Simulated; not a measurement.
# Pd2Si2La, a composed functional: a self-consistent calculation at fixed positions

Program: an electronic-structure code (development build), plane waves with its own PAW datasets. The cell matches entry 1539730 of the Crystallography Open Database, at 0.979 times its volume per atom.

## Input

Lengths are in Å, energies in eV and positions fractional. Keys for the starting density, mixing and convergence are left out.

```yaml
crystal:
  lattice:
    - [0.0, 4.249327, 0.0]
    - [4.249327, 0.0, 0.0]
    - [2.124663, 2.124663, -4.915674]
  atoms:
    - { symbol: Pd, position: [0.75, 0.25, 0.5] }
    - { symbol: Pd, position: [0.25, 0.75, 0.5] }
    - { symbol: Si, position: [0.375, 0.375, 0.25] }
    - { symbol: Si, position: [0.625, 0.625, 0.75] }
    - { symbol: La, position: [0.0, 0.0, 0.0] }
kpoints:
  mp_grid: { grid: [5, 5, 4], shift: [0.0, 0.0, 0.0] }
magnetization:
  spin_polarized: false
scf:
  occupations: { method: tetrahedron }
  lower_state_search: "off"
hamiltonian:
  pseudopotentials: { kind: paw }
  xc: { exchange: r2scan, correlation: pbesol }
basis:
  ecutwfc: 500
```

## Result

- Free energy: -21549.9065 eV per cell, -4309.9813 eV per atom (its zero depends on the PAW datasets)
- Valence electrons: 55
- k-points at the start of the run: 33
- Spin: not polarised

Electrons near each atom are the smooth valence density's integral over a sphere (radii in Å: Pd 1.40, Si 1.40, La 1.40). The spheres may overlap, only waves up to 11 Å⁻¹ are summed, and the values aren't ionic charges.

| Atom | Electrons |
|---|---|
| Pd 1 | 17.61 |
| Pd 2 | 17.61 |
| Si 3 | 3.69 |
| Si 4 | 3.69 |
| La 5 | 8.22 |

Long-wave Fourier components of the smooth valence density, as its integral over the cell times exp(-iG·r), in electrons:

| h k l | d, Å | Re | Im |
|---|---|---|---|
| 0 0 1 | 4.916 | -23.1 | 0.00 |
| 0 1 1 | 3.901 | 3.04 | 0.00 |
| 1 0 0 | 3.901 | 3.04 | 0.00 |
| 1 0 1 | 3.901 | 3.04 | 0.00 |
| 0 1 0 | 3.901 | 3.04 | 0.00 |
| 1 1 1 | 3.005 | -17.3 | 0.00 |
| 1 -1 0 | 3.005 | -17.3 | 0.00 |
| 0 1 2 | 2.595 | 3.86 | 0.00 |
| 0 1 -1 | 2.595 | 3.87 | 0.00 |
| 1 0 2 | 2.595 | 3.86 | 0.00 |
| 1 0 -1 | 2.595 | 3.87 | 0.00 |
| 1 1 0 | 2.564 | 23.2 | 0.00 |
| 1 1 2 | 2.564 | 23.2 | 0.00 |
| 1 -1 1 | 2.564 | 23.2 | 0.00 |

This state isn't known to be the ground state.
